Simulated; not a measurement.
# Rh4Te8, LDA with spin-orbit coupling: a self-consistent calculation at fixed positions

Program: an electronic-structure code (development build), plane waves with its own PAW datasets. The cell is strained, with displaced atoms. It was generated, and needn't be a real material.

## Input

Lengths are in Å, energies in eV and positions fractional. Keys for the starting density, mixing and convergence are left out.

```yaml
crystal:
  lattice:
    - [6.532996, -0.012244, 0.003927]
    - [-0.012244, 6.544224, -0.022703]
    - [0.003927, -0.022703, 6.587593]
  atoms:
    - { symbol: Rh, position: [0.004407, 0.999651, 0.001743] }
    - { symbol: Rh, position: [0.490334, 0.003039, 0.491794] }
    - { symbol: Rh, position: [0.482891, 0.494551, 0.023138] }
    - { symbol: Rh, position: [0.985396, 0.498064, 0.504143] }
    - { symbol: Te, position: [0.35219, 0.35425, 0.368303] }
    - { symbol: Te, position: [0.145262, 0.63073, 0.862081] }
    - { symbol: Te, position: [0.852181, 0.127079, 0.645468] }
    - { symbol: Te, position: [0.639161, 0.855844, 0.138001] }
    - { symbol: Te, position: [0.634066, 0.645223, 0.660994] }
    - { symbol: Te, position: [0.858487, 0.367412, 0.130428] }
    - { symbol: Te, position: [0.159373, 0.866692, 0.363607] }
    - { symbol: Te, position: [0.346449, 0.122384, 0.868] }
kpoints:
  mp_grid: { grid: [3, 3, 3], shift: [0.0, 0.5, 0.5] }
magnetization:
  noncollinear: true
  spin_orbit: true
scf:
  occupations: { method: fermi_dirac }
hamiltonian:
  pseudopotentials: { kind: paw_fr }
  xc: lda
basis:
  ecutwfc: 420
```

## Result

- Free energy: -79764.2361 eV per cell, -6647.0197 eV per atom (its zero depends on the PAW datasets)
- Energy extrapolated to zero smearing: -79764.0944 eV per cell
- Valence electrons: 196
- k-points at the start of the run: 14
- Spin: spinor wavefunctions, with every site's spin moment under 0.01 μB

Electrons near each atom are the smooth valence density's integral over a sphere (radii in Å: Rh 1.40, Te 1.40). The spheres may overlap, only waves up to 11 Å⁻¹ are summed, and the values aren't ionic charges.

| Atom | Electrons |
|---|---|
| Rh 1 | 16.35 |
| Rh 2 | 16.42 |
| Rh 3 | 16.35 |
| Rh 4 | 16.23 |
| Te 5 | 14.12 |
| Te 6 | 14.10 |
| Te 7 | 14.08 |
| Te 8 | 14.09 |
| Te 9 | 14.06 |
| Te 10 | 14.08 |
| Te 11 | 14.12 |
| Te 12 | 14.11 |

Long-wave Fourier components of the smooth valence density, as its integral over the cell times exp(-iG·r), in electrons:

| h k l | d, Å | Re | Im |
|---|---|---|---|
| 0 0 1 | 6.588 | 2.34 | -0.64 |
| 0 1 0 | 6.544 | 1.77 | 0.54 |
| 1 0 0 | 6.533 | -1.29 | -3.89 |
| 0 1 -1 | 4.659 | -0.13 | 0.05 |
| 1 0 1 | 4.641 | -0.89 | 2.92 |
| 1 0 -1 | 4.636 | 3.00 | -3.36 |
| 1 -1 0 | 4.632 | -0.51 | 0.04 |
| 0 1 1 | 4.627 | -3.04 | 1.83 |
| 1 1 0 | 4.615 | -1.79 | -3.89 |
| 1 -1 1 | 3.799 | 25.5 | 1.89 |
| 1 1 -1 | 3.787 | 27.1 | 0.17 |
| 1 -1 -1 | 3.779 | 29.7 | 2.51 |
| 1 1 1 | 3.772 | 26.7 | -0.06 |
| 0 0 2 | 3.294 | 31.4 | -1.79 |

This state isn't known to be the ground state.
